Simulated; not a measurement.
# Pd6Ag4F2, r2SCAN: a self-consistent calculation at fixed positions

Program: an electronic-structure code (development build), plane waves with its own PAW datasets. The cell is a known structure type with other elements put in, at an estimated volume. It was generated, and needn't be a real material.

## Input

Lengths are in Å, energies in eV and positions fractional. Keys for the starting density, mixing and convergence are left out.

```yaml
crystal:
  lattice:
    - [5.442549, 3.149307, 0.0]
    - [5.442549, -3.149307, 0.0]
    - [0.0, 0.0, -5.331926]
  atoms:
    - { symbol: Pd, position: [0.946, 0.054, 0.979] }
    - { symbol: Pd, position: [0.054, 0.946, 0.479] }
    - { symbol: Ag, position: [0.6565, 0.9843, 0.693] }
    - { symbol: Ag, position: [0.3435, 0.0157, 0.193] }
    - { symbol: Ag, position: [0.0157, 0.3435, 0.693] }
    - { symbol: Ag, position: [0.9843, 0.6565, 0.193] }
    - { symbol: F, position: [0.291, 0.709, 0.795] }
    - { symbol: F, position: [0.709, 0.291, 0.295] }
    - { symbol: Pd, position: [0.4223, 0.3339, 0.0] }
    - { symbol: Pd, position: [0.5777, 0.6661, 0.5] }
    - { symbol: Pd, position: [0.6661, 0.5777, 0.0] }
    - { symbol: Pd, position: [0.3339, 0.4223, 0.5] }
kpoints:
  mp_grid: { grid: [4, 4, 4], shift: [0.0, 0.0, 0.0] }
magnetization:
  spin_polarized: false
scf:
  occupations: { method: cold, width: 0.0777 }
  lower_state_search: "off"
hamiltonian:
  pseudopotentials: { kind: paw }
  xc: r2scan
basis:
  ecutwfc: 500
```

## Result

- Free energy: -73941.9277 eV per cell, -6161.8273 eV per atom (its zero depends on the PAW datasets)
- Energy extrapolated to zero smearing: -73941.9286 eV per cell
- Valence electrons: 198
- k-points at the start of the run: 21
- Spin: not polarised

Electrons near each atom are the smooth valence density's integral over a sphere (radii in Å: Pd 1.40, Ag 1.40, F 0.96). The spheres may overlap, only waves up to 11 Å⁻¹ are summed, and the values aren't ionic charges.

| Atom | Electrons |
|---|---|
| Pd 1 | 17.37 |
| Pd 2 | 17.37 |
| Ag 3 | 18.24 |
| Ag 4 | 18.24 |
| Ag 5 | 18.24 |
| Ag 6 | 18.24 |
| F 7 | 6.71 |
| F 8 | 6.71 |
| Pd 9 | 17.39 |
| Pd 10 | 17.39 |
| Pd 11 | 17.39 |
| Pd 12 | 17.39 |

Long-wave Fourier components of the smooth valence density, as its integral over the cell times exp(-iG·r), in electrons:

| h k l | d, Å | Re | Im |
|---|---|---|---|
| 0 1 0 | 5.452 | -2.48 | 0.00 |
| 1 0 0 | 5.452 | -2.48 | 0.00 |
| 1 1 0 | 5.442 | 4.46 | 0.00 |
| 0 1 1 | 3.812 | 10.2 | -9.04 |
| 0 1 -1 | 3.812 | -10.2 | -9.04 |
| 1 0 1 | 3.812 | -10.2 | 9.04 |
| 1 0 -1 | 3.812 | 10.2 | 9.04 |
| 1 -1 0 | 3.149 | 25.7 | 0.00 |
| 1 2 0 | 3.144 | 24.9 | 0.00 |
| 2 1 0 | 3.144 | 24.9 | 0.00 |
| 0 2 0 | 2.726 | 23.1 | 0.00 |
| 2 0 0 | 2.726 | 23.1 | 0.00 |
| 2 2 0 | 2.721 | -20.5 | 0.00 |
| 1 -1 1 | 2.712 | -45.2 | -22.3 |

This state isn't known to be the ground state.
